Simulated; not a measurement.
# Co6IrP4, PBE: a self-consistent calculation at fixed positions

Program: an electronic-structure code (development build), plane waves with its own PAW datasets. The cell is a known structure type with other elements put in, then strained and with its atoms displaced. It was generated, and needn't be a real material.

## Input

Lengths are in Å, energies in eV and positions fractional. Keys for the starting density, mixing and convergence are left out.

```yaml
crystal:
  lattice:
    - [3.337106, 5.785376, 0.022924]
    - [-3.34944, 5.792497, -0.003225]
    - [0.013373, 0.005817, 3.426985]
  atoms:
    - { symbol: Co, position: [0.527579, 0.93906, 0.022937] }
    - { symbol: Co, position: [0.908335, 0.553455, 0.95653] }
    - { symbol: Co, position: [0.541934, 0.537585, 0.019865] }
    - { symbol: Co, position: [0.211137, 0.612199, 0.499203] }
    - { symbol: Co, position: [0.615328, 0.186004, 0.526992] }
    - { symbol: Co, position: [0.204281, 0.210127, 0.440338] }
    - { symbol: Ir, position: [0.998045, 0.992147, 0.970877] }
    - { symbol: P, position: [0.826107, 0.364861, 0.499901] }
    - { symbol: P, position: [0.378313, 0.829089, 0.504597] }
    - { symbol: P, position: [0.836558, 0.781215, 0.506082] }
    - { symbol: P, position: [0.35278, 0.324675, 0.022515] }
kpoints:
  mp_grid: { grid: [3, 3, 5], shift: [0.0, 0.5, 0.5] }
magnetization:
  spin_polarized: false
scf:
  occupations: { method: fermi_dirac }
  lower_state_search: "off"
hamiltonian:
  pseudopotentials: { kind: paw }
  xc: pbe
basis:
  ecutwfc: 420
```

## Result

- Free energy: -45718.7129 eV per cell, -4156.2466 eV per atom (its zero depends on the PAW datasets)
- Energy extrapolated to zero smearing: -45718.5473 eV per cell
- Valence electrons: 139
- k-points at the start of the run: 23
- Spin: not polarised

Electrons near each atom are the smooth valence density's integral over a sphere (radii in Å: Co 1.39, Ir 1.40, P 1.39). The spheres may overlap, only waves up to 11 Å⁻¹ are summed, and the values aren't ionic charges.

| Atom | Electrons |
|---|---|
| Co 1 | 17.25 |
| Co 2 | 17.33 |
| Co 3 | 17.06 |
| Co 4 | 17.17 |
| Co 5 | 17.14 |
| Co 6 | 17.31 |
| Ir 7 | 15.72 |
| P 8 | 5.06 |
| P 9 | 5.06 |
| P 10 | 5.26 |
| P 11 | 5.39 |

Long-wave Fourier components of the smooth valence density, as its integral over the cell times exp(-iG·r), in electrons:

| h k l | d, Å | Re | Im |
|---|---|---|---|
| 0 1 0 | 5.796 | -4.36 | -3.17 |
| 1 1 0 | 5.789 | -5.69 | 6.00 |
| 1 0 0 | 5.785 | -7.49 | -3.36 |
| 0 0 1 | 3.427 | 6.95 | -0.82 |
| 1 2 0 | 3.346 | -4.64 | 5.58 |
| 1 -1 0 | 3.343 | -4.68 | -2.78 |
| 2 1 0 | 3.339 | -2.42 | 0.18 |
| 1 0 1 | 2.959 | -10.3 | 29.4 |
| 0 1 -1 | 2.956 | 1.72 | 24.9 |
| 1 1 1 | 2.953 | -7.85 | -20.7 |
| 1 1 -1 | 2.945 | 1.18 | -27.7 |
| 0 1 1 | 2.943 | -4.25 | 21.4 |
| 1 0 -1 | 2.938 | 4.28 | 18.9 |
| 0 2 0 | 2.898 | 18.1 | -26.2 |

This state isn't known to be the ground state.
